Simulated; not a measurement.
# Tm2Rh4Ge4, PBE: a self-consistent calculation at fixed positions

Program: an electronic-structure code (development build), plane waves with its own PAW datasets. The cell matches entry 1538023 of the Crystallography Open Database, at 0.989 times its volume per atom.

## Input

Lengths are in Å, energies in eV and positions fractional. Keys for the starting density, mixing and convergence are left out.

```yaml
crystal:
  lattice:
    - [-2.02370287, 2.02370287, 5.04506187]
    - [4.04740574, -4.04740574, 10.09012375]
    - [2.02370287, 2.02370287, -5.04506187]
  atoms:
    - { symbol: Tm, position: [0.0, 0.0, 0.0] }
    - { symbol: Tm, position: [0.0, 0.5, 0.0] }
    - { symbol: Rh, position: [0.75, 0.125, 0.5] }
    - { symbol: Rh, position: [0.75, 0.625, 0.5] }
    - { symbol: Rh, position: [0.25, 0.375, 0.5] }
    - { symbol: Rh, position: [0.25, 0.875, 0.5] }
    - { symbol: Ge, position: [0.375, 0.1875, 0.0] }
    - { symbol: Ge, position: [0.375, 0.6875, 0.0] }
    - { symbol: Ge, position: [0.625, 0.3125, 0.0] }
    - { symbol: Ge, position: [0.625, 0.8125, 0.0] }
kpoints:
  mp_grid: { grid: [5, 3, 6], shift: [0.5, 0.0, 0.0] }
magnetization:
  spin_polarized: true
scf:
  occupations: { method: fermi_dirac }
hamiltonian:
  pseudopotentials: { kind: paw }
  xc: pbe
basis:
  ecutwfc: 420
```

## Result

- Free energy: -68622.6549 eV per cell, -6862.2655 eV per atom (its zero depends on the PAW datasets)
- Energy extrapolated to zero smearing: -68622.4093 eV per cell
- Valence electrons: 170
- k-points at the start of the run: 46
- Spin: collinear
- Total spin moment of the cell: about 2.7 μB

Electrons near each atom are the smooth valence density's integral over a sphere (radii in Å: Tm 1.40, Rh 1.40, Ge 1.40). The spheres may overlap, only waves up to 11 Å⁻¹ are summed, and the values aren't ionic charges. The spin moments are the program's own, from other spheres that don't overlap.

| Atom | Electrons | Spin moment, μB |
|---|---|---|
| Tm 1 | 20.85 | 1.38 |
| Tm 2 | 20.85 | 1.38 |
| Rh 3 | 16.62 | 0.00 |
| Rh 4 | 16.62 | 0.00 |
| Rh 5 | 16.62 | 0.00 |
| Rh 6 | 16.62 | 0.00 |
| Ge 7 | 13.60 | 0.00 |
| Ge 8 | 13.60 | 0.00 |
| Ge 9 | 13.60 | 0.00 |
| Ge 10 | 13.60 | 0.00 |

Long-wave Fourier components of the smooth valence density, as its integral over the cell times exp(-iG·r), in electrons:

| h k l | d, Å | Re | Im |
|---|---|---|---|
| 1 2 -1 | 5.045 | -18.1 | 0.00 |
| 0 2 0 | 3.756 | 4.63 | 0.00 |
| 0 2 -1 | 3.756 | 4.63 | 0.00 |
| 1 0 0 | 3.756 | 4.63 | 0.00 |
| 1 0 -1 | 3.756 | 4.63 | 0.00 |
| 0 0 1 | 2.862 | 27.0 | 0.00 |
| 1 -2 0 | 2.862 | 27.0 | 0.00 |
| 1 4 -1 | 2.587 | 53.6 | 0.00 |
| 1 4 -2 | 2.587 | 53.6 | 0.00 |
| 2 2 -1 | 2.587 | 53.6 | 0.00 |
| 2 2 -2 | 2.587 | 53.6 | 0.00 |
| 2 4 -2 | 2.522 | 29.3 | 0.00 |
| 0 4 -1 | 2.489 | 63.6 | 0.00 |
| 1 2 0 | 2.489 | 63.6 | 0.00 |

This state isn't known to be the ground state. An open f shell has many self-consistent states, and a run often ends in a higher one.
